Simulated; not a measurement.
# Co5Dy, PBE: a self-consistent calculation at fixed positions

Program: an electronic-structure code (development build), plane waves with its own PAW datasets. The cell is a known structure type with other elements put in, at an estimated volume. It was generated, and needn't be a real material.

## Input

Lengths are in Å, energies in eV and positions fractional. Keys for the starting density, mixing and convergence are left out.

```yaml
crystal:
  lattice:
    - [2.422738, 4.196301, 0.0]
    - [-2.422738, 4.196301, 0.0]
    - [0.0, 0.0, 4.054378]
  atoms:
    - { symbol: Co, position: [0.3333, 0.3334, 0.0] }
    - { symbol: Co, position: [0.6666, 0.6667, 0.0] }
    - { symbol: Co, position: [0.5, 0.5, 0.5] }
    - { symbol: Co, position: [0.5, 0.0, 0.5] }
    - { symbol: Co, position: [0.0, 0.5, 0.5] }
    - { symbol: Dy, position: [0.0, 0.0, 0.0] }
kpoints:
  mp_grid: { grid: [4, 4, 5], shift: [0.0, 0.0, 0.5] }
magnetization:
  spin_polarized: false
scf:
  occupations: { method: methfessel_paxton, width: 0.2199 }
  lower_state_search: "off"
hamiltonian:
  pseudopotentials: { kind: paw }
  xc: pbe
basis:
  ecutwfc: 420
```

## Result

- Free energy: -36231.6960 eV per cell, -6038.6160 eV per atom (its zero depends on the PAW datasets)
- Energy extrapolated to zero smearing: -36231.6577 eV per cell
- Valence electrons: 105
- k-points at the start of the run: 21
- Spin: not polarised

Electrons near each atom are the smooth valence density's integral over a sphere (radii in Å: Co 1.39, Dy 1.40). The spheres may overlap, only waves up to 11 Å⁻¹ are summed, and the values aren't ionic charges.

| Atom | Electrons |
|---|---|
| Co 1 | 16.91 |
| Co 2 | 16.91 |
| Co 3 | 16.94 |
| Co 4 | 16.95 |
| Co 5 | 16.95 |
| Dy 6 | 18.04 |

Long-wave Fourier components of the smooth valence density, as its integral over the cell times exp(-iG·r), in electrons:

| h k l | d, Å | Re | Im |
|---|---|---|---|
| 0 1 0 | 4.196 | -13.5 | 0.00 |
| 1 0 0 | 4.196 | -13.5 | 0.00 |
| 1 1 0 | 4.196 | -13.5 | 0.00 |
| 0 0 1 | 4.054 | 0.91 | 0.00 |
| 0 1 1 | 2.916 | 12.4 | 0.00 |
| 0 1 -1 | 2.916 | 12.4 | 0.00 |
| 1 0 1 | 2.916 | 12.4 | 0.00 |
| 1 0 -1 | 2.916 | 12.4 | 0.00 |
| 1 1 1 | 2.916 | 12.4 | 0.00 |
| 1 1 -1 | 2.916 | 12.4 | 0.00 |
| 1 -1 0 | 2.423 | 21.6 | 0.01 |
| 1 2 0 | 2.423 | 21.6 | -0.01 |
| 2 1 0 | 2.423 | 21.6 | 0.01 |
| 0 2 0 | 2.098 | 28.9 | 0.01 |

This state isn't known to be the ground state.
